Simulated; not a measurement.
# Bi2Al2S4, a composed functional: a self-consistent calculation at fixed positions

Program: an electronic-structure code (development build), plane waves with its own PAW datasets. The cell is a known structure type with other elements put in, then strained and with its atoms displaced. It was generated, and needn't be a real material.

## Input

Lengths are in Å, energies in eV and positions fractional. Keys for the starting density, mixing and convergence are left out.

```yaml
crystal:
  lattice:
    - [0.048249, 5.867941, 0.020841]
    - [5.809907, 0.048249, -0.040448]
    - [2.96868, 2.93769, -5.757475]
  atoms:
    - { symbol: Bi, position: [0.984969, 0.012547, 0.003718] }
    - { symbol: Bi, position: [0.767233, 0.23529, 0.50055] }
    - { symbol: Al, position: [0.497543, 0.492067, 0.017588] }
    - { symbol: Al, position: [0.24211, 0.740681, 0.506316] }
    - { symbol: S, position: [0.370637, 0.381897, 0.75143] }
    - { symbol: S, position: [0.611682, 0.11341, 0.244637] }
    - { symbol: S, position: [0.886579, 0.86197, 0.734079] }
    - { symbol: S, position: [0.12777, 0.62494, 0.231352] }
kpoints:
  mp_grid: { grid: [4, 4, 3], shift: [0.5, 0.5, 0.5] }
magnetization:
  spin_polarized: false
scf:
  occupations: { method: fermi_dirac, width: 0.054 }
  lower_state_search: "off"
hamiltonian:
  pseudopotentials: { kind: paw }
  xc: { exchange: { slater: 0.8, rpw86: 0.2 }, correlation: pbe }
basis:
  ecutwfc: 420
```

## Result

- Free energy: -28652.7666 eV per cell, -3581.5958 eV per atom (its zero depends on the PAW datasets)
- Energy extrapolated to zero smearing: -28652.7413 eV per cell
- Valence electrons: 60
- k-points at the start of the run: 24
- Spin: not polarised

Electrons near each atom are the smooth valence density's integral over a sphere (radii in Å: Bi 1.40, Al 1.40, S 1.32). The spheres may overlap, only waves up to 11 Å⁻¹ are summed, and the values aren't ionic charges.

| Atom | Electrons |
|---|---|
| Bi 1 | 12.98 |
| Bi 2 | 12.94 |
| Al 3 | 1.94 |
| Al 4 | 1.96 |
| S 5 | 5.32 |
| S 6 | 5.43 |
| S 7 | 5.42 |
| S 8 | 5.37 |

Long-wave Fourier components of the smooth valence density, as its integral over the cell times exp(-iG·r), in electrons:

| h k l | d, Å | Re | Im |
|---|---|---|---|
| 0 0 1 | 5.747 | 0.27 | -0.35 |
| 1 0 0 | 5.241 | 11.4 | 10.4 |
| 0 1 1 | 5.214 | 8.27 | 8.13 |
| 1 0 1 | 5.210 | 8.61 | -8.98 |
| 0 1 0 | 5.156 | 10.8 | -10.4 |
| 1 1 1 | 4.163 | -0.08 | 0.79 |
| 1 -1 0 | 4.094 | 0.01 | 3.48 |
| 1 1 2 | 3.379 | 20.8 | -12.7 |
| 1 1 0 | 3.364 | 18.5 | 12.4 |
| 1 -1 -1 | 3.358 | 17.4 | -12.0 |
| 1 -1 1 | 3.311 | 17.8 | 11.4 |
| 0 1 2 | 3.219 | 9.51 | -9.14 |
| 1 0 -1 | 3.219 | 6.81 | -7.75 |
| 1 0 2 | 3.197 | 8.90 | 7.94 |

This state isn't known to be the ground state.
